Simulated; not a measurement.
# S4SbCr3, a composed functional: a self-consistent calculation at fixed positions

Program: an electronic-structure code (development build), plane waves with its own PAW datasets. The cell is a known structure type with other elements put in, at an estimated volume. It was generated, and needn't be a real material.

## Input

Lengths are in Å, energies in eV and positions fractional. Keys for the starting density, mixing and convergence are left out.

```yaml
crystal:
  lattice:
    - [0.0, 5.30988295, 0.0]
    - [5.30988295, 0.0, 0.0]
    - [2.65494148, 2.65494148, -5.3005751]
  atoms:
    - { symbol: S, position: [0.61685, 0.61685, 0.25784] }
    - { symbol: S, position: [0.38315, 0.87469, 0.74216] }
    - { symbol: S, position: [0.12531, 0.12531, 0.25784] }
    - { symbol: S, position: [0.87469, 0.38315, 0.74216] }
    - { symbol: Sb, position: [0.0, 0.0, 0.0] }
    - { symbol: Cr, position: [0.25, 0.75, 0.5] }
    - { symbol: Cr, position: [0.75, 0.25, 0.5] }
    - { symbol: Cr, position: [0.5, 0.5, 0.0] }
kpoints:
  mp_grid: { grid: [4, 4, 4], shift: [0.0, 0.0, 0.0] }
magnetization:
  spin_polarized: false
scf:
  occupations: { method: fermi_dirac, width: 0.1207 }
  lower_state_search: "off"
hamiltonian:
  pseudopotentials: { kind: paw }
  xc: { exchange: { pbe: 0.87, rpbe: 0.13 }, correlation: pbe }
basis:
  ecutwfc: 420
```

## Result

- Free energy: -20228.9950 eV per cell, -2528.6244 eV per atom (its zero depends on the PAW datasets)
- Energy extrapolated to zero smearing: -20228.7529 eV per cell
- Valence electrons: 81
- k-points at the start of the run: 13
- Spin: not polarised

Electrons near each atom are the smooth valence density's integral over a sphere (radii in Å: S 1.32, Sb 1.40, Cr 1.40). The spheres may overlap, only waves up to 11 Å⁻¹ are summed, and the values aren't ionic charges.

| Atom | Electrons |
|---|---|
| S 1 | 5.68 |
| S 2 | 5.68 |
| S 3 | 5.68 |
| S 4 | 5.68 |
| Sb 5 | 13.44 |
| Cr 6 | 13.63 |
| Cr 7 | 13.63 |
| Cr 8 | 13.55 |

Long-wave Fourier components of the smooth valence density, as its integral over the cell times exp(-iG·r), in electrons:

| h k l | d, Å | Re | Im |
|---|---|---|---|
| 0 0 1 | 5.301 | -0.86 | 0.00 |
| 0 1 0 | 4.748 | -0.38 | 0.00 |
| 0 1 1 | 4.748 | -0.38 | 0.00 |
| 1 0 0 | 4.748 | -0.38 | 0.00 |
| 1 0 1 | 4.748 | -0.38 | 0.00 |
| 1 1 1 | 3.755 | -0.33 | 0.00 |
| 1 -1 0 | 3.755 | -0.33 | 0.00 |
| 1 1 0 | 3.064 | 37.5 | -10.8 |
| 1 1 2 | 3.064 | 37.5 | 10.8 |
| 1 -1 1 | 3.064 | 37.5 | -10.8 |
| 1 -1 -1 | 3.064 | 37.5 | 10.8 |
| 0 1 2 | 2.942 | -0.40 | 0.00 |
| 0 1 -1 | 2.942 | -0.40 | 0.00 |
| 1 0 2 | 2.942 | -0.40 | 0.00 |

This state isn't known to be the ground state.
